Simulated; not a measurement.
# F3Ca3B, r2SCAN: a self-consistent calculation at fixed positions

Program: an electronic-structure code (development build), plane waves with its own PAW datasets. The cell is a known structure type with other elements put in, at an estimated volume. It was generated, and needn't be a real material.

## Input

Lengths are in Å, energies in eV and positions fractional. Keys for the starting density, mixing and convergence are left out.

```yaml
crystal:
  lattice:
    - [3.672912, 0.0, 0.0]
    - [0.0, 3.672912, 0.0]
    - [0.0, 0.0, 8.499417]
  atoms:
    - { symbol: F, position: [0.0, 0.0, 0.3354] }
    - { symbol: F, position: [0.0, 0.0, 0.6646] }
    - { symbol: Ca, position: [0.5, 0.5, 0.2778] }
    - { symbol: Ca, position: [0.5, 0.5, 0.7222] }
    - { symbol: F, position: [0.5, 0.5, 0.0] }
    - { symbol: Ca, position: [0.0, 0.0, 0.0] }
    - { symbol: B, position: [0.0, 0.0, 0.5] }
kpoints:
  mp_grid: { grid: [5, 5, 2], shift: [0.5, 0.5, 0.0] }
magnetization:
  spin_polarized: false
scf:
  occupations: { method: fermi_dirac, width: 0.0177 }
  lower_state_search: "off"
hamiltonian:
  pseudopotentials: { kind: paw }
  xc: r2scan
basis:
  ecutwfc: 500
```

## Result

- Free energy: -8049.9946 eV per cell, -1149.9992 eV per atom (its zero depends on the PAW datasets)
- Energy extrapolated to zero smearing: -8049.9881 eV per cell
- Valence electrons: 54
- k-points at the start of the run: 12
- Spin: not polarised

Electrons near each atom are the smooth valence density's integral over a sphere (radii in Å: F 0.96, Ca 1.40, B 1.15). The spheres may overlap, only waves up to 11 Å⁻¹ are summed, and the values aren't ionic charges.

| Atom | Electrons |
|---|---|
| F 1 | 6.85 |
| F 2 | 6.85 |
| Ca 3 | 8.48 |
| Ca 4 | 8.48 |
| F 5 | 6.73 |
| Ca 6 | 8.55 |
| B 7 | 4.10 |

Long-wave Fourier components of the smooth valence density, as its integral over the cell times exp(-iG·r), in electrons:

| h k l | d, Å | Re | Im |
|---|---|---|---|
| 0 0 1 | 8.499 | 3.04 | 0.00 |
| 0 0 2 | 4.250 | -3.69 | 0.00 |
| 0 1 0 | 3.673 | 0.81 | 0.00 |
| 1 0 0 | 3.673 | 0.81 | 0.00 |
| 0 1 1 | 3.372 | -4.63 | 0.00 |
| 0 1 -1 | 3.372 | -4.63 | 0.00 |
| 1 0 1 | 3.372 | -4.63 | 0.00 |
| 1 0 -1 | 3.372 | -4.63 | 0.00 |
| 0 0 3 | 2.833 | 24.8 | 0.00 |
| 0 1 2 | 2.779 | 5.91 | 0.00 |
| 0 1 -2 | 2.779 | 5.91 | 0.00 |
| 1 0 2 | 2.779 | 5.91 | 0.00 |
| 1 0 -2 | 2.779 | 5.91 | 0.00 |
| 1 1 0 | 2.597 | 30.5 | 0.00 |

This state isn't known to be the ground state.
